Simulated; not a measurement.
# As6KCa2Bi, a composed functional: a self-consistent calculation at fixed positions

Program: an electronic-structure code (development build), plane waves with its own PAW datasets. The cell is a known structure type with other elements put in, at an estimated volume. It was generated, and needn't be a real material.

## Input

Lengths are in Å, energies in eV and positions fractional. Keys for the starting density, mixing and convergence are left out.

```yaml
crystal:
  lattice:
    - [0.0, 4.841834, 4.841834]
    - [4.841834, 0.0, 4.841834]
    - [4.841834, 4.841834, 0.0]
  atoms:
    - { symbol: As, position: [0.765, 0.235, 0.235] }
    - { symbol: As, position: [0.235, 0.765, 0.235] }
    - { symbol: As, position: [0.235, 0.765, 0.765] }
    - { symbol: As, position: [0.765, 0.235, 0.765] }
    - { symbol: As, position: [0.235, 0.235, 0.765] }
    - { symbol: As, position: [0.765, 0.765, 0.235] }
    - { symbol: K, position: [0.5, 0.5, 0.5] }
    - { symbol: Ca, position: [0.25, 0.25, 0.25] }
    - { symbol: Ca, position: [0.75, 0.75, 0.75] }
    - { symbol: Bi, position: [0.0, 0.0, 0.0] }
kpoints:
  mp_grid: { grid: [3, 3, 3], shift: [0.0, 0.0, 0.0] }
magnetization:
  spin_polarized: false
scf:
  occupations: { method: methfessel_paxton, width: 0.1072 }
  lower_state_search: "off"
hamiltonian:
  pseudopotentials: { kind: paw }
  xc: { exchange: b88, correlation: pbe }
basis:
  ecutwfc: 420
```

## Result

- Free energy: -46814.2589 eV per cell, -4681.4259 eV per atom (its zero depends on the PAW datasets)
- Energy extrapolated to zero smearing: -46814.2564 eV per cell
- Valence electrons: 134
- k-points at the start of the run: 4
- Spin: not polarised

Electrons near each atom are the smooth valence density's integral over a sphere (radii in Å: As 1.40, K 1.40, Ca 1.40, Bi 1.40). The spheres may overlap, only waves up to 11 Å⁻¹ are summed, and the values aren't ionic charges.

| Atom | Electrons |
|---|---|
| As 1 | 14.28 |
| As 2 | 14.28 |
| As 3 | 14.28 |
| As 4 | 14.28 |
| As 5 | 14.28 |
| As 6 | 14.28 |
| K 7 | 8.46 |
| Ca 8 | 8.29 |
| Ca 9 | 8.29 |
| Bi 10 | 14.23 |

Long-wave Fourier components of the smooth valence density, as its integral over the cell times exp(-iG·r), in electrons:

| h k l | d, Å | Re | Im |
|---|---|---|---|
| 0 0 1 | 5.591 | 12.1 | 0.00 |
| 0 1 0 | 5.591 | 12.1 | 0.00 |
| 1 0 0 | 5.591 | 12.1 | 0.00 |
| 1 1 1 | 5.591 | 12.1 | 0.00 |
| 0 1 1 | 4.842 | 28.9 | 0.00 |
| 1 0 1 | 4.842 | 28.9 | 0.00 |
| 1 1 0 | 4.842 | 28.9 | 0.00 |
| 0 1 -1 | 3.424 | 5.65 | 0.00 |
| 1 0 -1 | 3.424 | 5.65 | 0.00 |
| 1 1 2 | 3.424 | 5.65 | 0.00 |
| 1 2 1 | 3.424 | 5.65 | 0.00 |
| 1 -1 0 | 3.424 | 5.65 | 0.00 |
| 2 1 1 | 3.424 | 5.65 | 0.00 |
| 0 1 2 | 2.920 | 0.99 | 0.00 |

This state isn't known to be the ground state.
